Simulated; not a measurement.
# CoTe4Mo2, PBE: a self-consistent calculation at fixed positions

Program: an electronic-structure code (development build), plane waves with its own PAW datasets. The cell is a slab in vacuum. It was generated, and needn't be a real material.

## Input

Lengths are in Å, energies in eV and positions fractional. Keys for the starting density, mixing and convergence are left out.

```yaml
crystal:
  lattice:
    - [7.505914, 0.0, 0.0]
    - [-0.943634, -3.579306, 0.0]
    - [0.0, 0.0, 13.813927]
  atoms:
    - { symbol: Co, position: [0.928013, 0.971123, 0.07666] }
    - { symbol: Te, position: [0.647036, 0.32164, 0.083397] }
    - { symbol: Te, position: [0.220198, 0.617823, 0.066602] }
    - { symbol: Te, position: [0.941066, 0.002751, 0.266989] }
    - { symbol: Te, position: [0.478092, 0.786806, 0.322183] }
    - { symbol: Mo, position: [0.298276, 0.173947, 0.210624] }
    - { symbol: Mo, position: [0.119876, 0.604324, 0.376741] }
kpoints:
  mp_grid: { grid: [3, 5, 1], shift: [0.0, 0.5, 0.0] }
magnetization:
  spin_polarized: false
scf:
  occupations: { method: fermi_dirac }
  lower_state_search: "off"
hamiltonian:
  pseudopotentials: { kind: paw }
  xc: pbe
basis:
  ecutwfc: 420
```

## Result

- Free energy: -42954.4011 eV per cell, -6136.3430 eV per atom (its zero depends on the PAW datasets)
- Energy extrapolated to zero smearing: -42954.2360 eV per cell
- Valence electrons: 109
- k-points at the start of the run: 8
- Spin: not polarised

Electrons near each atom are the smooth valence density's integral over a sphere (radii in Å: Co 1.39, Te 1.40, Mo 1.40). The spheres may overlap, only waves up to 11 Å⁻¹ are summed, and the values aren't ionic charges.

| Atom | Electrons |
|---|---|
| Co 1 | 16.28 |
| Te 2 | 13.97 |
| Te 3 | 14.10 |
| Te 4 | 14.20 |
| Te 5 | 14.18 |
| Mo 6 | 12.54 |
| Mo 7 | 12.43 |

Long-wave Fourier components of the smooth valence density, as its integral over the cell times exp(-iG·r), in electrons:

| h k l | d, Å | Re | Im |
|---|---|---|---|
| 0 0 1 | 13.814 | 27.7 | -73.8 |
| 1 0 0 | 7.258 | 12.8 | -12.8 |
| 0 0 2 | 6.907 | -7.67 | -15.2 |
| 1 0 1 | 6.425 | -5.31 | -0.02 |
| 1 0 -1 | 6.425 | 15.7 | 13.2 |
| 1 0 2 | 5.003 | 12.5 | 2.07 |
| 1 0 -2 | 5.003 | -3.48 | 10.3 |
| 0 0 3 | 4.605 | 22.0 | -24.3 |
| 1 0 3 | 3.888 | 4.37 | -8.68 |
| 1 0 -3 | 3.888 | -1.56 | 5.82 |
| 2 0 0 | 3.629 | 6.90 | 2.66 |
| 1 -1 0 | 3.594 | 3.19 | 9.15 |
| 0 1 0 | 3.579 | 11.1 | 7.75 |
| 2 0 1 | 3.510 | -5.02 | -6.16 |

This state isn't known to be the ground state.
